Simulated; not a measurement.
# B4Ir4Eu2, PBE: a self-consistent calculation at fixed positions

Program: an electronic-structure code (development build), plane waves with its own PAW datasets. The cell is strained, with displaced atoms. It was generated, and needn't be a real material.

## Input

Lengths are in Å, energies in eV and positions fractional. Keys for the starting density, mixing and convergence are left out.

```yaml
crystal:
  lattice:
    - [0.023979, 4.692952, 3.057024]
    - [-0.066847, -4.682526, 3.040826]
    - [5.582601, 0.046659, -3.08696]
  atoms:
    - { symbol: B, position: [0.714635, 0.811478, 0.253484] }
    - { symbol: B, position: [0.060365, 0.447111, 0.257066] }
    - { symbol: B, position: [0.306327, 0.205323, 0.75522] }
    - { symbol: B, position: [0.942471, 0.548766, 0.74385] }
    - { symbol: Ir, position: [0.74833, 0.494475, 0.991851] }
    - { symbol: Ir, position: [0.007454, 0.749366, 0.509973] }
    - { symbol: Ir, position: [0.245307, 0.498383, 0.010148] }
    - { symbol: Ir, position: [0.996813, 0.259875, 0.503766] }
    - { symbol: Eu, position: [0.360508, 0.115014, 0.244279] }
    - { symbol: Eu, position: [0.638003, 0.88217, 0.75745] }
kpoints:
  mp_grid: { grid: [4, 4, 3], shift: [0.5, 0.0, 0.5] }
magnetization:
  spin_polarized: false
scf:
  occupations: { method: fermi_dirac }
  lower_state_search: "off"
hamiltonian:
  pseudopotentials: { kind: paw }
  xc: pbe
basis:
  ecutwfc: 420
```

## Result

- Free energy: -65891.3749 eV per cell, -6589.1375 eV per atom (its zero depends on the PAW datasets)
- Energy extrapolated to zero smearing: -65890.4943 eV per cell
- Valence electrons: 114
- k-points at the start of the run: 24
- Spin: not polarised

Electrons near each atom are the smooth valence density's integral over a sphere (radii in Å: B 1.15, Ir 1.40, Eu 1.40). The spheres may overlap, only waves up to 11 Å⁻¹ are summed, and the values aren't ionic charges.

| Atom | Electrons |
|---|---|
| B 1 | 2.92 |
| B 2 | 3.01 |
| B 3 | 2.99 |
| B 4 | 3.09 |
| Ir 5 | 16.26 |
| Ir 6 | 16.28 |
| Ir 7 | 16.25 |
| Ir 8 | 16.33 |
| Eu 9 | 14.71 |
| Eu 10 | 14.71 |

Long-wave Fourier components of the smooth valence density, as its integral over the cell times exp(-iG·r), in electrons:

| h k l | d, Å | Re | Im |
|---|---|---|---|
| 0 0 1 | 5.560 | 0.97 | 1.06 |
| 1 -1 0 | 4.687 | -1.36 | -0.01 |
| 0 1 -1 | 4.677 | -9.97 | -0.38 |
| 1 0 -1 | 4.653 | -8.72 | -0.42 |
| 1 0 0 | 4.648 | 13.3 | -0.39 |
| 0 1 0 | 4.600 | -11.2 | -0.53 |
| 1 -1 1 | 3.618 | -14.8 | 0.00 |
| 1 -1 -1 | 3.550 | 17.1 | 0.08 |
| 1 1 -1 | 3.049 | 1.04 | 0.00 |
| 0 1 -2 | 3.031 | -33.2 | -1.01 |
| 1 0 -2 | 3.004 | 34.1 | 1.76 |
| 1 0 1 | 3.001 | -34.6 | 0.89 |
| 0 1 1 | 2.968 | -29.8 | -0.60 |
| 0 0 2 | 2.780 | 13.6 | -1.46 |

This state isn't known to be the ground state.
